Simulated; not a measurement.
# K15F16, r2SCAN: a self-consistent calculation at fixed positions

Program: an electronic-structure code (development build), plane waves with its own PAW datasets. The cell is a crystal's, with a point defect. It was generated, and needn't be a real material.

## Input

Lengths are in Å, energies in eV and positions fractional. Keys for the starting density, mixing and convergence are left out.

```yaml
crystal:
  lattice:
    - [-5.39792904, 5.39792904, 5.39792904]
    - [5.39792904, -5.39792904, 5.39792904]
    - [5.39792904, 5.39792904, -5.39792904]
  atoms:
    - { symbol: K, position: [0.0, 0.25, 0.75] }
    - { symbol: K, position: [0.0, 0.5, 0.5] }
    - { symbol: K, position: [0.0, 0.75, 0.25] }
    - { symbol: K, position: [0.25, 0.0, 0.75] }
    - { symbol: K, position: [0.25, 0.25, 0.5] }
    - { symbol: K, position: [0.25, 0.5, 0.25] }
    - { symbol: K, position: [0.25, 0.75, 0.0] }
    - { symbol: K, position: [0.5, 0.0, 0.5] }
    - { symbol: K, position: [0.5, 0.25, 0.25] }
    - { symbol: K, position: [0.5, 0.5, 0.0] }
    - { symbol: K, position: [0.5, 0.75, 0.75] }
    - { symbol: K, position: [0.75, 0.0, 0.25] }
    - { symbol: K, position: [0.75, 0.25, 0.0] }
    - { symbol: K, position: [0.75, 0.5, 0.75] }
    - { symbol: K, position: [0.75, 0.75, 0.5] }
    - { symbol: F, position: [0.5, 0.5, 0.5] }
    - { symbol: F, position: [0.5, 0.75, 0.25] }
    - { symbol: F, position: [0.5, 0.0, 0.0] }
    - { symbol: F, position: [0.5, 0.25, 0.75] }
    - { symbol: F, position: [0.75, 0.5, 0.25] }
    - { symbol: F, position: [0.745361921, 0.745361921, 0.0], spin: 0.1667 }
    - { symbol: F, position: [0.745361921, 0.0, 0.745361921], spin: 0.1667 }
    - { symbol: F, position: [0.75, 0.25, 0.5] }
    - { symbol: F, position: [0.0, 0.5, 0.0] }
    - { symbol: F, position: [0.0, 0.745361921, 0.745361921], spin: 0.1667 }
    - { symbol: F, position: [0.0, 0.0, 0.5] }
    - { symbol: F, position: [0.0, 0.254638079, 0.254638079], spin: 0.1667 }
    - { symbol: F, position: [0.25, 0.5, 0.75] }
    - { symbol: F, position: [0.25, 0.75, 0.5] }
    - { symbol: F, position: [0.254638079, 0.0, 0.254638079], spin: 0.1667 }
    - { symbol: F, position: [0.254638079, 0.254638079, 0.0], spin: 0.1667 }
kpoints:
  mp_grid: { grid: [3, 3, 3], shift: [0.5, 0.5, 0.5] }
magnetization:
  spin_polarized: true
scf:
  occupations: { method: fermi_dirac, width: 0.0177 }
hamiltonian:
  pseudopotentials: { kind: paw }
  xc: r2scan
basis:
  ecutwfc: 500
```

## Result

- Free energy: -36133.7500 eV per cell, -1165.6048 eV per atom (its zero depends on the PAW datasets)
- Energy extrapolated to zero smearing: -36133.7381 eV per cell
- Valence electrons: 247
- k-points at the start of the run: 4
- Spin: collinear

Electrons near each atom are the smooth valence density's integral over a sphere (radii in Å: K 1.40, F 0.96). The spheres may overlap, only waves up to 11 Å⁻¹ are summed, and the values aren't ionic charges. The spin moments are the program's own, from other spheres that don't overlap.

| Atom | Electrons | Spin moment, μB |
|---|---|---|
| K 1 | 7.85 | 0.00 |
| K 2 | 7.86 | 0.00 |
| K 3 | 7.85 | 0.00 |
| K 4 | 7.85 | 0.00 |
| K 5 | 7.85 | 0.00 |
| K 6 | 7.85 | 0.00 |
| K 7 | 7.85 | 0.00 |
| K 8 | 7.86 | 0.00 |
| K 9 | 7.85 | 0.00 |
| K 10 | 7.86 | 0.00 |
| K 11 | 7.85 | 0.00 |
| K 12 | 7.85 | 0.00 |
| K 13 | 7.85 | 0.00 |
| K 14 | 7.85 | 0.00 |
| K 15 | 7.85 | 0.00 |
| F 16 | 6.71 | 0.00 |
| F 17 | 6.71 | 0.01 |
| F 18 | 6.71 | 0.00 |
| F 19 | 6.71 | 0.01 |
| F 20 | 6.71 | 0.01 |
| F 21 | 6.65 | 0.16 |
| F 22 | 6.65 | 0.16 |
| F 23 | 6.71 | 0.01 |
| F 24 | 6.71 | 0.00 |
| F 25 | 6.65 | 0.16 |
| F 26 | 6.71 | 0.00 |
| F 27 | 6.65 | 0.16 |
| F 28 | 6.71 | 0.01 |
| F 29 | 6.71 | 0.01 |
| F 30 | 6.65 | 0.16 |
| F 31 | 6.65 | 0.16 |

Long-wave Fourier components of the smooth valence density, as its integral over the cell times exp(-iG·r), in electrons:

| h k l | d, Å | Re | Im |
|---|---|---|---|
| 0 0 1 | 7.634 | -8.73 | 0.00 |
| 0 1 0 | 7.634 | -8.73 | 0.00 |
| 0 1 -1 | 7.634 | -8.73 | 0.00 |
| 1 0 0 | 7.634 | -8.73 | 0.00 |
| 1 0 -1 | 7.634 | -8.73 | 0.00 |
| 1 -1 0 | 7.634 | -8.73 | 0.00 |
| 1 1 -1 | 5.398 | -7.22 | 0.00 |
| 1 -1 1 | 5.398 | -7.22 | 0.00 |
| 1 -1 -1 | 5.398 | -7.22 | 0.00 |
| 0 1 1 | 4.407 | -7.17 | 0.00 |
| 0 1 -2 | 4.407 | -7.17 | 0.00 |
| 0 2 -1 | 4.407 | -7.17 | 0.00 |
| 1 0 1 | 4.407 | -7.17 | 0.00 |
| 1 0 -2 | 4.407 | -7.17 | 0.00 |

This state isn't known to be the ground state.
